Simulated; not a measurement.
# H2Cl2Er2, PBE: a self-consistent calculation at fixed positions

Program: an electronic-structure code (development build), plane waves with its own PAW datasets. The cell is strained, with displaced atoms. It was generated, and needn't be a real material.

## Input

Lengths are in Å, energies in eV and positions fractional. Keys for the starting density, mixing and convergence are left out.

```yaml
crystal:
  lattice:
    - [1.859724, 3.175464, -0.046983]
    - [-1.810805, 3.147221, -0.030244]
    - [-1.86806, 0.930587, 8.793615]
  atoms:
    - { symbol: H, position: [0.221746, 0.576687, 0.606088] }
    - { symbol: H, position: [0.800735, 0.353368, 0.403588] }
    - { symbol: Cl, position: [0.408786, 0.194621, 0.167737] }
    - { symbol: Cl, position: [0.620557, 0.76963, 0.827878] }
    - { symbol: Er, position: [0.101145, 0.803932, 0.333138] }
    - { symbol: Er, position: [0.846095, 0.23612, 0.658838] }
kpoints:
  mp_grid: { grid: [6, 6, 2], shift: [0.0, 0.0, 0.0] }
magnetization:
  spin_polarized: false
scf:
  occupations: { method: fermi_dirac }
  lower_state_search: "off"
hamiltonian:
  pseudopotentials: { kind: paw }
  xc: pbe
basis:
  ecutwfc: 420
```

## Result

- Free energy: -26370.4202 eV per cell, -4395.0700 eV per atom (its zero depends on the PAW datasets)
- Energy extrapolated to zero smearing: -26369.8832 eV per cell
- Valence electrons: 60
- k-points at the start of the run: 40
- Spin: not polarised

Electrons near each atom are the smooth valence density's integral over a sphere (radii in Å: H 0.66, Cl 1.28, Er 1.40). The spheres may overlap, only waves up to 11 Å⁻¹ are summed, and the values aren't ionic charges.

| Atom | Electrons |
|---|---|
| H 1 | 0.72 |
| H 2 | 0.72 |
| Cl 3 | 6.37 |
| Cl 4 | 6.36 |
| Er 5 | 20.20 |
| Er 6 | 20.20 |

Long-wave Fourier components of the smooth valence density, as its integral over the cell times exp(-iG·r), in electrons:

| h k l | d, Å | Re | Im |
|---|---|---|---|
| 0 0 1 | 8.796 | -16.9 | -0.40 |
| 0 0 2 | 4.398 | -21.0 | -0.98 |
| 1 0 0 | 3.164 | 15.1 | 3.99 |
| 1 1 0 | 3.147 | 20.3 | 1.01 |
| 0 1 1 | 3.129 | 16.4 | -2.81 |
| 1 0 -1 | 3.120 | 7.40 | 0.98 |
| 0 1 0 | 3.070 | 6.74 | -0.86 |
| 1 1 1 | 3.057 | 0.08 | -0.12 |
| 0 0 3 | 2.932 | 22.3 | 1.85 |
| 1 1 -1 | 2.878 | -31.2 | -0.36 |
| 1 0 1 | 2.853 | -32.5 | -4.79 |
| 0 1 2 | 2.840 | -32.6 | 1.26 |
| 1 0 -2 | 2.758 | -18.9 | -3.78 |
| 0 1 -1 | 2.712 | -18.2 | 4.84 |

This state isn't known to be the ground state.
